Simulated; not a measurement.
# Br2Cl2, r2SCAN: a self-consistent calculation at fixed positions

Program: an electronic-structure code (development build), plane waves with its own PAW datasets. The cell is a known structure type with other elements put in, then strained and with its atoms displaced. It was generated, and needn't be a real material.

## Input

Lengths are in Å, energies in eV and positions fractional. Keys for the starting density, mixing and convergence are left out.

```yaml
crystal:
  lattice:
    - [4.121699, 0.005065, -0.029648]
    - [-2.056464, 3.499575, 0.054485]
    - [-2.125863, 1.267519, 9.15955]
  atoms:
    - { symbol: Br, position: [0.223821, 0.788896, 0.658045] }
    - { symbol: Br, position: [0.776366, 0.215674, 0.337026] }
    - { symbol: Cl, position: [0.369185, 0.622176, 0.148479] }
    - { symbol: Cl, position: [0.613802, 0.373755, 0.845881] }
kpoints:
  mp_grid: { grid: [5, 5, 2], shift: [0.0, 0.5, 0.0] }
magnetization:
  spin_polarized: false
scf:
  occupations: { method: fermi_dirac }
  lower_state_search: "off"
hamiltonian:
  pseudopotentials: { kind: paw }
  xc: r2scan
basis:
  ecutwfc: 500
```

## Result

- Free energy: -7749.4842 eV per cell, -1937.3710 eV per atom (its zero depends on the PAW datasets)
- Energy extrapolated to zero smearing: -7749.3040 eV per cell
- Valence electrons: 28
- k-points at the start of the run: 26
- Spin: not polarised

Electrons near each atom are the smooth valence density's integral over a sphere (radii in Å: Br 1.40, Cl 1.28). The spheres may overlap, only waves up to 11 Å⁻¹ are summed, and the values aren't ionic charges.

| Atom | Electrons |
|---|---|
| Br 1 | 5.71 |
| Br 2 | 5.71 |
| Cl 3 | 5.91 |
| Cl 4 | 5.91 |

Long-wave Fourier components of the smooth valence density, as its integral over the cell times exp(-iG·r), in electrons:

| h k l | d, Å | Re | Im |
|---|---|---|---|
| 0 0 1 | 9.129 | 0.82 | 0.03 |
| 0 0 2 | 4.564 | -7.26 | -0.24 |
| 1 -1 -1 | 3.529 | -5.45 | -0.15 |
| 1 0 0 | 3.526 | -4.77 | -0.32 |
| 0 1 0 | 3.463 | -4.19 | -0.10 |
| 1 0 -1 | 3.443 | -5.10 | 0.12 |
| 1 -1 0 | 3.414 | -6.04 | -0.09 |
| 0 1 1 | 3.411 | -5.10 | 0.02 |
| 1 -1 -2 | 3.181 | -2.49 | -0.12 |
| 1 0 1 | 3.155 | -2.68 | -0.45 |
| 0 1 -1 | 3.089 | -2.95 | -0.09 |
| 0 0 3 | 3.043 | -1.00 | -0.09 |
| 1 0 -2 | 2.984 | 10.5 | -0.06 |
| 0 1 2 | 2.981 | 10.3 | 0.35 |

This state isn't known to be the ground state.
